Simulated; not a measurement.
# PBrBa2, PBE: a self-consistent calculation at fixed positions

Program: an electronic-structure code (development build), plane waves with its own PAW datasets. The cell is a known structure type with other elements put in, then strained and with its atoms displaced. It was generated, and needn't be a real material.

## Input

Lengths are in Å, energies in eV and positions fractional. Keys for the starting density, mixing and convergence are left out.

```yaml
crystal:
  lattice:
    - [2.406901, 4.164322, -0.001252]
    - [-2.40181, 4.161383, -0.000387]
    - [-2.404923, 1.384597, 7.863516]
  atoms:
    - { symbol: P, position: [0.529903, 0.996103, 0.48753] }
    - { symbol: Br, position: [0.02698, 0.981962, 0.009897] }
    - { symbol: Ba, position: [0.217538, 0.546655, 0.722198] }
    - { symbol: Ba, position: [0.746532, 0.4977, 0.265335] }
kpoints:
  mp_grid: { grid: [5, 5, 3], shift: [0.0, 0.0, 0.5] }
magnetization:
  spin_polarized: false
scf:
  occupations: { method: fermi_dirac }
  lower_state_search: "off"
hamiltonian:
  pseudopotentials: { kind: paw }
  xc: pbe
basis:
  ecutwfc: 420
```

## Result

- Free energy: -15444.1750 eV per cell, -3861.0438 eV per atom (its zero depends on the PAW datasets)
- Energy extrapolated to zero smearing: -15444.1743 eV per cell
- Valence electrons: 32
- k-points at the start of the run: 38
- Spin: not polarised

Electrons near each atom are the smooth valence density's integral over a sphere (radii in Å: P 1.39, Br 1.40, Ba 1.40). The spheres may overlap, only waves up to 11 Å⁻¹ are summed, and the values aren't ionic charges.

| Atom | Electrons |
|---|---|
| P 1 | 4.33 |
| Br 2 | 6.10 |
| Ba 3 | 7.34 |
| Ba 4 | 7.35 |

Long-wave Fourier components of the smooth valence density, as its integral over the cell times exp(-iG·r), in electrons:

| h k l | d, Å | Re | Im |
|---|---|---|---|
| 0 0 1 | 7.863 | -0.74 | -0.86 |
| 1 0 0 | 4.102 | 2.24 | -0.02 |
| 1 1 0 | 4.100 | 2.00 | 0.25 |
| 0 1 1 | 4.099 | 1.11 | -0.08 |
| 0 0 2 | 3.932 | -2.65 | -0.85 |
| 1 0 -1 | 3.929 | -3.00 | -2.00 |
| 1 1 1 | 3.925 | -2.92 | -0.89 |
| 0 1 0 | 3.925 | -2.72 | 1.96 |
| 1 0 1 | 3.402 | 14.0 | 0.11 |
| 1 1 -1 | 3.402 | 14.1 | -1.10 |
| 0 1 2 | 3.401 | 14.3 | -0.10 |
| 1 0 -2 | 3.124 | 2.54 | 0.54 |
| 0 1 -1 | 3.121 | 3.14 | 0.28 |
| 1 1 2 | 3.121 | 2.58 | -0.45 |

This state isn't known to be the ground state.
